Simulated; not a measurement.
# As4Sc4, PBE: a self-consistent calculation at fixed positions

Program: an electronic-structure code (development build), plane waves with its own PAW datasets. The cell is strained, with displaced atoms. It was generated, and needn't be a real material.

## Input

Lengths are in Å, energies in eV and positions fractional. Keys for the starting density, mixing and convergence are left out.

```yaml
crystal:
  lattice:
    - [-2.61075, 5.342424, 2.699198]
    - [2.605052, -2.690326, 5.430925]
    - [2.686445, 2.721592, -0.025064]
  atoms:
    - { symbol: As, position: [0.237803, 0.369218, 0.945287] }
    - { symbol: As, position: [0.238186, 0.910061, 0.451614] }
    - { symbol: As, position: [0.711143, 0.114817, 0.712823] }
    - { symbol: As, position: [0.787739, 0.599986, 0.179734] }
    - { symbol: Sc, position: [0.942983, 0.976255, 0.120067] }
    - { symbol: Sc, position: [0.999142, 0.494665, 0.53268] }
    - { symbol: Sc, position: [0.511613, 0.709313, 0.819437] }
    - { symbol: Sc, position: [0.470376, 0.221453, 0.245243] }
kpoints:
  mp_grid: { grid: [3, 3, 5], shift: [0.0, 0.5, 0.5] }
magnetization:
  spin_polarized: false
scf:
  occupations: { method: fermi_dirac }
  lower_state_search: "off"
hamiltonian:
  pseudopotentials: { kind: paw }
  xc: pbe
basis:
  ecutwfc: 420
```

## Result

- Free energy: -27976.3714 eV per cell, -3497.0464 eV per atom (its zero depends on the PAW datasets)
- Energy extrapolated to zero smearing: -27976.3519 eV per cell
- Valence electrons: 104
- k-points at the start of the run: 23
- Spin: not polarised

Electrons near each atom are the smooth valence density's integral over a sphere (radii in Å: As 1.40, Sc 1.40). The spheres may overlap, only waves up to 11 Å⁻¹ are summed, and the values aren't ionic charges.

| Atom | Electrons |
|---|---|
| As 1 | 14.38 |
| As 2 | 14.30 |
| As 3 | 14.43 |
| As 4 | 14.48 |
| Sc 5 | 9.69 |
| Sc 6 | 9.80 |
| Sc 7 | 9.52 |
| Sc 8 | 9.97 |

Long-wave Fourier components of the smooth valence density, as its integral over the cell times exp(-iG·r), in electrons:

| h k l | d, Å | Re | Im |
|---|---|---|---|
| 0 1 0 | 6.518 | 0.66 | -2.77 |
| 1 0 0 | 6.159 | 1.54 | 1.55 |
| 1 -1 0 | 4.863 | -0.37 | -4.91 |
| 1 1 0 | 4.170 | -8.34 | 4.01 |
| 1 0 1 | 3.655 | -4.18 | -3.33 |
| 0 0 1 | 3.648 | 3.57 | -3.12 |
| 1 -1 1 | 3.276 | -4.25 | 1.80 |
| 0 2 0 | 3.259 | 9.47 | -3.74 |
| 0 1 1 | 3.223 | -5.14 | -3.25 |
| 0 1 -1 | 3.145 | -15.1 | -6.69 |
| 1 1 1 | 3.107 | -12.7 | 14.5 |
| 1 -2 0 | 3.082 | -13.7 | -5.65 |
| 2 0 0 | 3.079 | -14.9 | 2.56 |
| 2 -1 0 | 2.965 | 0.43 | -6.06 |

This state isn't known to be the ground state.
